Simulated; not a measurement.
# TbS2Rb, r2SCAN: a self-consistent calculation at fixed positions

Program: an electronic-structure code (development build), plane waves with its own PAW datasets. The cell is a known structure type with other elements put in, then strained and with its atoms displaced. It was generated, and needn't be a real material.

## Input

Lengths are in Å, energies in eV and positions fractional. Keys for the starting density, mixing and convergence are left out.

```yaml
crystal:
  lattice:
    - [2.130138, 3.617248, -0.01509]
    - [-2.184489, 3.648628, -0.045726]
    - [0.074514, -2.486595, 7.868167]
  atoms:
    - { symbol: Tb, position: [0.538491, 0.468094, 0.491695] }
    - { symbol: S, position: [0.241013, 0.242559, 0.695732] }
    - { symbol: S, position: [0.739744, 0.761292, 0.297415] }
    - { symbol: Rb, position: [0.989458, 0.000708, 0.005633] }
kpoints:
  mp_grid: { grid: [5, 5, 3], shift: [0.5, 0.5, 0.5] }
magnetization:
  spin_polarized: false
scf:
  occupations: { method: fermi_dirac, width: 0.0441 }
  lower_state_search: standard
hamiltonian:
  pseudopotentials: { kind: paw }
  xc: r2scan
basis:
  ecutwfc: 500
```

## Result

- Free energy: -15048.8913 eV per cell, -3762.2228 eV per atom (its zero depends on the PAW datasets)
- Energy extrapolated to zero smearing: -15048.8913 eV per cell
- Valence electrons: 40
- k-points at the start of the run: 38
- Spin: not polarised

Electrons near each atom are the smooth valence density's integral over a sphere (radii in Å: Tb 1.40, S 1.32, Rb 1.40). The spheres may overlap, only waves up to 11 Å⁻¹ are summed, and the values aren't ionic charges.

| Atom | Electrons |
|---|---|
| Tb 1 | 16.58 |
| S 2 | 5.29 |
| S 3 | 5.34 |
| Rb 4 | 7.47 |

Long-wave Fourier components of the smooth valence density, as its integral over the cell times exp(-iG·r), in electrons:

| h k l | d, Å | Re | Im |
|---|---|---|---|
| 0 0 1 | 7.846 | -12.9 | -1.23 |
| 0 0 2 | 3.923 | 12.8 | 0.76 |
| 0 1 0 | 3.675 | -7.21 | -2.64 |
| 1 0 0 | 3.643 | -7.55 | 3.49 |
| 1 1 -1 | 3.599 | -5.93 | 1.75 |
| 0 1 -1 | 3.580 | 11.1 | 2.31 |
| 1 0 -1 | 3.514 | 10.8 | -3.49 |
| 1 1 0 | 3.455 | 10.9 | -0.55 |
| 1 0 1 | 3.129 | 21.6 | -1.64 |
| 0 1 1 | 3.123 | 21.3 | 2.84 |
| 1 1 -2 | 3.114 | 20.8 | -1.11 |
| 0 1 -2 | 2.955 | -4.40 | -1.01 |
| 1 0 -2 | 2.897 | -3.61 | 4.45 |
| 1 1 1 | 2.853 | -5.42 | 0.13 |

This state isn't known to be the ground state.
